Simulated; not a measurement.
# DyGa3, r2SCAN: a self-consistent calculation at fixed positions

Program: an electronic-structure code (development build), plane waves with its own PAW datasets. The cell is a known structure type with other elements put in, at an estimated volume. It was generated, and needn't be a real material.

## Input

Lengths are in Å, energies in eV and positions fractional. Keys for the starting density, mixing and convergence are left out.

```yaml
crystal:
  lattice:
    - [4.398131, 0.0, 0.0]
    - [0.0, 4.398131, 0.0]
    - [0.0, 0.0, 4.398131]
  atoms:
    - { symbol: Dy, position: [0.0, 0.0, 0.0] }
    - { symbol: Ga, position: [0.0, 0.5, 0.5] }
    - { symbol: Ga, position: [0.5, 0.0, 0.5] }
    - { symbol: Ga, position: [0.5, 0.5, 0.0] }
kpoints:
  mp_grid: { grid: [4, 4, 4], shift: [0.0, 0.0, 0.0] }
magnetization:
  spin_polarized: false
scf:
  occupations: { method: fermi_dirac, width: 0.1131 }
  lower_state_search: standard
hamiltonian:
  pseudopotentials: { kind: paw }
  xc: r2scan
basis:
  ecutwfc: 500
```

## Result

- Free energy: -21986.2813 eV per cell, -5496.5703 eV per atom (its zero depends on the PAW datasets)
- Energy extrapolated to zero smearing: -21986.1006 eV per cell
- Valence electrons: 59
- k-points at the start of the run: 36 (the crystal's symmetry wasn't imposed)
- Spin: not polarised

Electrons near each atom are the smooth valence density's integral over a sphere (radii in Å: Dy 1.40, Ga 1.40). The spheres may overlap, only waves up to 11 Å⁻¹ are summed, and the values aren't ionic charges.

| Atom | Electrons |
|---|---|
| Dy 1 | 18.03 |
| Ga 2 | 12.02 |
| Ga 3 | 12.02 |
| Ga 4 | 12.02 |

Long-wave Fourier components of the smooth valence density, as its integral over the cell times exp(-iG·r), in electrons:

| h k l | d, Å | Re | Im |
|---|---|---|---|
| 0 0 1 | 4.398 | 4.91 | 0.00 |
| 0 1 0 | 4.398 | 4.91 | 0.00 |
| 1 0 0 | 4.398 | 4.91 | 0.00 |
| 0 1 1 | 3.110 | 3.60 | 0.00 |
| 0 1 -1 | 3.110 | 3.60 | 0.00 |
| 1 0 1 | 3.110 | 3.60 | 0.00 |
| 1 0 -1 | 3.110 | 3.60 | 0.00 |
| 1 1 0 | 3.110 | 3.60 | 0.00 |
| 1 -1 0 | 3.110 | 3.60 | 0.00 |
| 1 1 1 | 2.539 | 35.6 | 0.00 |
| 1 1 -1 | 2.539 | 35.6 | 0.00 |
| 1 -1 1 | 2.539 | 35.6 | 0.00 |
| 1 -1 -1 | 2.539 | 35.6 | 0.00 |
| 0 0 2 | 2.199 | 31.9 | 0.00 |

This state isn't known to be the ground state.
